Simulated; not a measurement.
# Ca2CN4, a composed functional: a self-consistent calculation at fixed positions

Program: an electronic-structure code (development build), plane waves with its own PAW datasets. The cell is a crystal's, with a point defect. It was generated, and needn't be a real material.

## Input

Lengths are in Å, energies in eV and positions fractional. Keys for the starting density, mixing and convergence are left out.

```yaml
crystal:
  lattice:
    - [1.327996, -3.535426, 0.050671]
    - [1.097965, 0.487002, -6.433408]
    - [4.120543, 1.444206, 3.337477]
  atoms:
    - { symbol: Ca, position: [0.008604, 0.008342, 0.000722] }
    - { symbol: Ca, position: [0.499877, 0.497398, 0.99927] }
    - { symbol: C, position: [0.49283, 0.996102, 0.508483] }
    - { symbol: "N", position: [0.001228, 0.407883, 0.237409] }
    - { symbol: "N", position: [0.505308, 0.923573, 0.245589] }
    - { symbol: "N", position: [0.50616, 0.087216, 0.756316] }
    - { symbol: "N", position: [0.993314, 0.577557, 0.753556] }
kpoints:
  mp_grid: { grid: [5, 3, 4], shift: [0.5, 0.0, 0.5] }
magnetization:
  spin_polarized: false
scf:
  occupations: { method: fermi_dirac }
  lower_state_search: "off"
hamiltonian:
  pseudopotentials: { kind: paw }
  xc: { exchange: { slater: 0.42, pbe: 0.58 }, correlation: lyp }
total_charge: -1
basis:
  ecutwfc: 420
```

## Result

- Free energy: -5330.6274 eV per cell, -761.5182 eV per atom (its zero depends on the PAW datasets)
- Energy extrapolated to zero smearing: -5330.5582 eV per cell
- Valence electrons: 45
- k-points at the start of the run: 30
- Spin: not polarised

Electrons near each atom are the smooth valence density's integral over a sphere (radii in Å: Ca 1.40, C 1.06, N 1.02). The spheres may overlap, only waves up to 11 Å⁻¹ are summed, and the values aren't ionic charges.

| Atom | Electrons |
|---|---|
| Ca 1 | 8.61 |
| Ca 2 | 8.62 |
| C 3 | 5.07 |
| N 4 | 4.44 |
| N 5 | 5.19 |
| N 6 | 5.38 |
| N 7 | 4.41 |

Long-wave Fourier components of the smooth valence density, as its integral over the cell times exp(-iG·r), in electrons:

| h k l | d, Å | Re | Im |
|---|---|---|---|
| 0 1 0 | 5.839 | 3.20 | -1.13 |
| 0 1 -1 | 5.037 | -2.98 | -0.49 |
| 0 0 1 | 4.903 | 13.0 | 0.12 |
| 1 0 0 | 3.775 | -2.76 | -0.05 |
| 0 2 -1 | 3.229 | -2.60 | -0.66 |
| 1 -1 0 | 3.190 | -2.79 | 0.03 |
| 1 1 0 | 3.151 | -2.91 | -0.62 |
| 0 1 1 | 3.124 | -2.41 | -0.82 |
| 1 -1 1 | 3.064 | 20.2 | -0.20 |
| 1 0 1 | 3.016 | 2.09 | -0.40 |
| 1 1 -1 | 2.980 | 19.4 | -0.35 |
| 1 0 -1 | 2.967 | 2.43 | -0.03 |
| 0 2 0 | 2.919 | 19.6 | -0.24 |
| 0 1 -2 | 2.745 | 1.84 | 0.04 |

This state isn't known to be the ground state.
